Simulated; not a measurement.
# Cr2Cl4Ge, PBE: a self-consistent calculation at fixed positions

Program: an electronic-structure code (development build), plane waves with its own PAW datasets. The cell is a crystal's, with a point defect. It was generated, and needn't be a real material.

## Input

Lengths are in Å, energies in eV and positions fractional. Keys for the starting density, mixing and convergence are left out.

```yaml
crystal:
  lattice:
    - [7.000255, 0.005631, -0.004435]
    - [0.005066, 6.329923, 0.02848]
    - [-0.002331, 0.016638, 3.67915]
  atoms:
    - { symbol: Cr, position: [0.005055, 0.966455, 0.007982] }
    - { symbol: Cr, position: [0.510963, 0.477015, 0.461565] }
    - { symbol: Cl, position: [0.371146, 0.257967, 0.058635] }
    - { symbol: Cl, position: [0.641311, 0.729289, 0.998511] }
    - { symbol: Cl, position: [0.862673, 0.236622, 0.517551] }
    - { symbol: Cl, position: [0.110339, 0.791151, 0.505814] }
    - { symbol: Ge, position: [0.601849, 0.020586, 0.63005] }
kpoints:
  mp_grid: { grid: [3, 3, 5], shift: [0.0, 0.5, 0.5] }
magnetization:
  spin_polarized: false
scf:
  occupations: { method: fermi_dirac }
  lower_state_search: "off"
hamiltonian:
  pseudopotentials: { kind: paw }
  xc: pbe
basis:
  ecutwfc: 420
```

## Result

- Free energy: -15365.7703 eV per cell, -2195.1100 eV per atom (its zero depends on the PAW datasets)
- Energy extrapolated to zero smearing: -15365.4943 eV per cell
- Valence electrons: 70
- k-points at the start of the run: 23
- Spin: not polarised

Electrons near each atom are the smooth valence density's integral over a sphere (radii in Å: Cr 1.40, Cl 1.28, Ge 1.40). The spheres may overlap, only waves up to 11 Å⁻¹ are summed, and the values aren't ionic charges.

| Atom | Electrons |
|---|---|
| Cr 1 | 13.15 |
| Cr 2 | 13.01 |
| Cl 3 | 6.24 |
| Cl 4 | 6.29 |
| Cl 5 | 6.23 |
| Cl 6 | 6.30 |
| Ge 7 | 12.78 |

Long-wave Fourier components of the smooth valence density, as its integral over the cell times exp(-iG·r), in electrons:

| h k l | d, Å | Re | Im |
|---|---|---|---|
| 1 0 0 | 7.000 | -9.58 | 9.13 |
| 0 1 0 | 6.330 | 13.2 | -1.01 |
| 1 1 0 | 4.699 | 15.9 | 11.1 |
| 1 -1 0 | 4.691 | 14.9 | -1.35 |
| 0 0 1 | 3.679 | -7.27 | 3.74 |
| 2 0 0 | 3.500 | 22.5 | -11.9 |
| 1 0 -1 | 3.258 | 20.0 | -2.52 |
| 1 0 1 | 3.255 | 8.99 | -7.70 |
| 0 1 1 | 3.193 | 9.65 | 13.8 |
| 0 1 -1 | 3.168 | 10.5 | -4.51 |
| 0 2 0 | 3.165 | 13.4 | 4.99 |
| 2 1 0 | 3.065 | 15.7 | -7.92 |
| 2 -1 0 | 3.061 | -9.79 | -9.73 |
| 1 -1 -1 | 2.906 | 19.6 | 6.78 |

This state isn't known to be the ground state.
